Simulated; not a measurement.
# Cu3N, r2SCAN: a self-consistent calculation at fixed positions

Program: an electronic-structure code (development build), plane waves with its own PAW datasets. The cell is strained, with displaced atoms. It was generated, and needn't be a real material.

## Input

Lengths are in Å, energies in eV and positions fractional. Keys for the starting density, mixing and convergence are left out.

```yaml
crystal:
  lattice:
    - [3.822667, -0.00082, 0.000252]
    - [-0.00082, 3.819645, 0.001385]
    - [0.000252, 0.001385, 3.821182]
  atoms:
    - { symbol: Cu, position: [0.492358, 0.004718, 0.983848] }
    - { symbol: Cu, position: [0.005349, 0.493009, 0.012492] }
    - { symbol: Cu, position: [0.999662, 0.010668, 0.492733] }
    - { symbol: "N", position: [0.996231, 0.006354, 0.995121] }
kpoints:
  mp_grid: { grid: [5, 5, 5], shift: [0.0, 0.0, 0.0] }
magnetization:
  spin_polarized: false
scf:
  occupations: { method: fermi_dirac }
  lower_state_search: "off"
hamiltonian:
  pseudopotentials: { kind: paw }
  xc: r2scan
basis:
  ecutwfc: 500
```

## Result

- Free energy: -20277.5369 eV per cell, -5069.3842 eV per atom (its zero depends on the PAW datasets)
- Energy extrapolated to zero smearing: -20277.5368 eV per cell
- Valence electrons: 62
- k-points at the start of the run: 63
- Spin: not polarised

Electrons near each atom are the smooth valence density's integral over a sphere (radii in Å: Cu 1.40, N 1.02). The spheres may overlap, only waves up to 11 Å⁻¹ are summed, and the values aren't ionic charges.

| Atom | Electrons |
|---|---|
| Cu 1 | 19.03 |
| Cu 2 | 19.03 |
| Cu 3 | 19.03 |
| N 4 | 5.12 |

Long-wave Fourier components of the smooth valence density, as the integral over the cell of the density times exp(-iG·r), in electrons:

| h k l | d, Å | Re | Im |
|---|---|---|---|
| 1 0 0 | 3.823 | 19.8 | -1.18 |
| 0 0 1 | 3.821 | 19.7 | -0.25 |
| 0 1 0 | 3.820 | 19.8 | -2.41 |
| 1 0 1 | 2.703 | -10.7 | -4.11 |
| 1 -1 0 | 2.703 | -10.7 | 1.16 |
| 0 1 1 | 2.702 | -10.8 | 1.74 |
| 1 0 -1 | 2.702 | -10.7 | 1.95 |
| 1 1 0 | 2.701 | -10.8 | -1.35 |
| 0 1 -1 | 2.700 | -10.7 | -2.17 |
| 1 -1 -1 | 2.207 | -34.4 | 0.07 |
| 1 1 1 | 2.207 | -34.3 | -0.36 |
| 1 -1 1 | 2.206 | -34.0 | -1.45 |
| 1 1 -1 | 2.205 | -34.2 | 1.17 |
| 2 0 0 | 1.911 | 34.9 | 0.46 |

This state isn't known to be the ground state.
